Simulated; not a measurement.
# Ru8, r2SCAN: a self-consistent calculation at fixed positions

Program: an electronic-structure code (development build), plane waves with its own PAW datasets. The cell is disordered. It was generated, and needn't be a real material.

## Input

Lengths are in Å, energies in eV and positions fractional. Keys for the starting density, mixing and convergence are left out.

```yaml
crystal:
  lattice:
    - [5.230158, -0.595627, -0.292648]
    - [0.465058, 4.928775, 0.838588]
    - [-0.214227, 0.196647, 4.560458]
  atoms:
    - { symbol: Ru, position: [0.550501, 0.186457, 0.766722] }
    - { symbol: Ru, position: [0.54213, 0.669617, 0.78267] }
    - { symbol: Ru, position: [0.429794, 0.052501, 0.284204] }
    - { symbol: Ru, position: [0.816696, 0.870439, 0.141873] }
    - { symbol: Ru, position: [0.296743, 0.573343, 0.332683] }
    - { symbol: Ru, position: [0.873466, 0.473452, 0.519871] }
    - { symbol: Ru, position: [0.022126, 0.310262, 0.042705] }
    - { symbol: Ru, position: [0.158562, 0.92375, 0.819393] }
kpoints:
  mp_grid: { grid: [4, 4, 4], shift: [0.0, 0.0, 0.5] }
magnetization:
  spin_polarized: false
scf:
  occupations: { method: gaussian, width: 0.0129 }
  lower_state_search: "off"
hamiltonian:
  pseudopotentials: { kind: paw }
  xc: r2scan
basis:
  ecutwfc: 500
```

## Result

- Free energy: -47118.1344 eV per cell, -5889.7668 eV per atom (its zero depends on the PAW datasets)
- Energy extrapolated to zero smearing: -47118.1337 eV per cell
- Valence electrons: 128
- k-points at the start of the run: 32
- Spin: not polarised

Electrons near each atom are the smooth valence density's integral over a sphere (radii in Å: Ru 1.40). The spheres may overlap, only waves up to 11 Å⁻¹ are summed, and the values aren't ionic charges.

| Atom | Electrons |
|---|---|
| Ru 1 | 15.85 |
| Ru 2 | 15.60 |
| Ru 3 | 15.58 |
| Ru 4 | 15.74 |
| Ru 5 | 15.52 |
| Ru 6 | 15.56 |
| Ru 7 | 15.53 |
| Ru 8 | 15.45 |

Long-wave Fourier components of the smooth valence density, as its integral over the cell times exp(-iG·r), in electrons:

| h k l | d, Å | Re | Im |
|---|---|---|---|
| 1 0 0 | 5.242 | -6.27 | -2.18 |
| 0 1 0 | 4.915 | 2.29 | 2.18 |
| 0 0 1 | 4.449 | 7.80 | 1.49 |
| 0 1 1 | 3.692 | 18.8 | -1.59 |
| 1 -1 0 | 3.597 | -9.50 | -0.26 |
| 1 0 -1 | 3.579 | 13.9 | 8.65 |
| 1 1 0 | 3.574 | -8.15 | -6.84 |
| 1 0 1 | 3.232 | 3.24 | -7.51 |
| 1 -1 -1 | 3.156 | -1.96 | 8.46 |
| 0 1 -1 | 3.009 | 15.2 | -1.53 |
| 1 1 1 | 2.897 | 15.4 | 14.7 |
| 1 1 -1 | 2.687 | -11.9 | -15.1 |
| 2 0 0 | 2.621 | 11.1 | 6.63 |
| 1 -1 1 | 2.538 | 26.2 | 9.91 |

This state isn't known to be the ground state.
